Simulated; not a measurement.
# Ge2Cs2Zn2, a composed functional: a self-consistent calculation at fixed positions

Program: an electronic-structure code (development build), plane waves with its own PAW datasets. The cell is a known structure type with other elements put in, then strained and with its atoms displaced. It was generated, and needn't be a real material.

## Input

Lengths are in Å, energies in eV and positions fractional. Keys for the starting density, mixing and convergence are left out.

```yaml
crystal:
  lattice:
    - [4.718656, 0.081468, 0.024395]
    - [-2.288775, 3.983958, 0.06546]
    - [0.052846, 0.19425, 10.217271]
  atoms:
    - { symbol: Ge, position: [0.321674, 0.641596, 0.266505] }
    - { symbol: Ge, position: [0.681257, 0.320662, 0.757538] }
    - { symbol: Cs, position: [0.011244, 0.99028, 0.003074] }
    - { symbol: Cs, position: [0.0099, 0.003408, 0.501828] }
    - { symbol: Zn, position: [0.3444, 0.681138, 0.76179] }
    - { symbol: Zn, position: [0.657732, 0.347364, 0.251816] }
kpoints:
  mp_grid: { grid: [4, 5, 2], shift: [0.5, 0.5, 0.5] }
magnetization:
  spin_polarized: false
scf:
  occupations: { method: cold, width: 0.1919 }
  lower_state_search: "off"
hamiltonian:
  pseudopotentials: { kind: paw }
  xc: { exchange: rpw86, correlation: pbe }
basis:
  ecutwfc: 420
```

## Result

- Free energy: -26800.6247 eV per cell, -4466.7708 eV per atom (its zero depends on the PAW datasets)
- Energy extrapolated to zero smearing: -26800.6244 eV per cell
- Valence electrons: 70
- k-points at the start of the run: 20
- Spin: not polarised

Electrons near each atom are the smooth valence density's integral over a sphere (radii in Å: Ge 1.40, Cs 1.40, Zn 1.40). The spheres may overlap, only waves up to 11 Å⁻¹ are summed, and the values aren't ionic charges.

| Atom | Electrons |
|---|---|
| Ge 1 | 12.73 |
| Ge 2 | 12.73 |
| Cs 3 | 6.72 |
| Cs 4 | 6.72 |
| Zn 5 | 11.10 |
| Zn 6 | 11.10 |

Long-wave Fourier components of the smooth valence density, as its integral over the cell times exp(-iG·r), in electrons:

| h k l | d, Å | Re | Im |
|---|---|---|---|
| 0 0 1 | 10.211 | -0.04 | -0.04 |
| 0 0 2 | 5.106 | -33.0 | 5.06 |
| 1 0 0 | 4.131 | -10.7 | -0.48 |
| 0 1 0 | 4.021 | -12.0 | -0.36 |
| 1 -1 0 | 4.008 | -11.1 | 0.01 |
| 1 0 1 | 3.867 | -4.10 | 0.83 |
| 1 0 -1 | 3.793 | 3.93 | 0.74 |
| 0 1 1 | 3.791 | 2.29 | 3.31 |
| 1 -1 -1 | 3.745 | -1.58 | 2.65 |
| 1 -1 1 | 3.717 | 1.16 | -4.84 |
| 0 1 -1 | 3.694 | -1.74 | -3.82 |
| 0 0 3 | 3.404 | 0.00 | -0.24 |
| 1 0 2 | 3.256 | 27.0 | -3.21 |
| 0 1 2 | 3.219 | 24.2 | -1.75 |

This state isn't known to be the ground state.
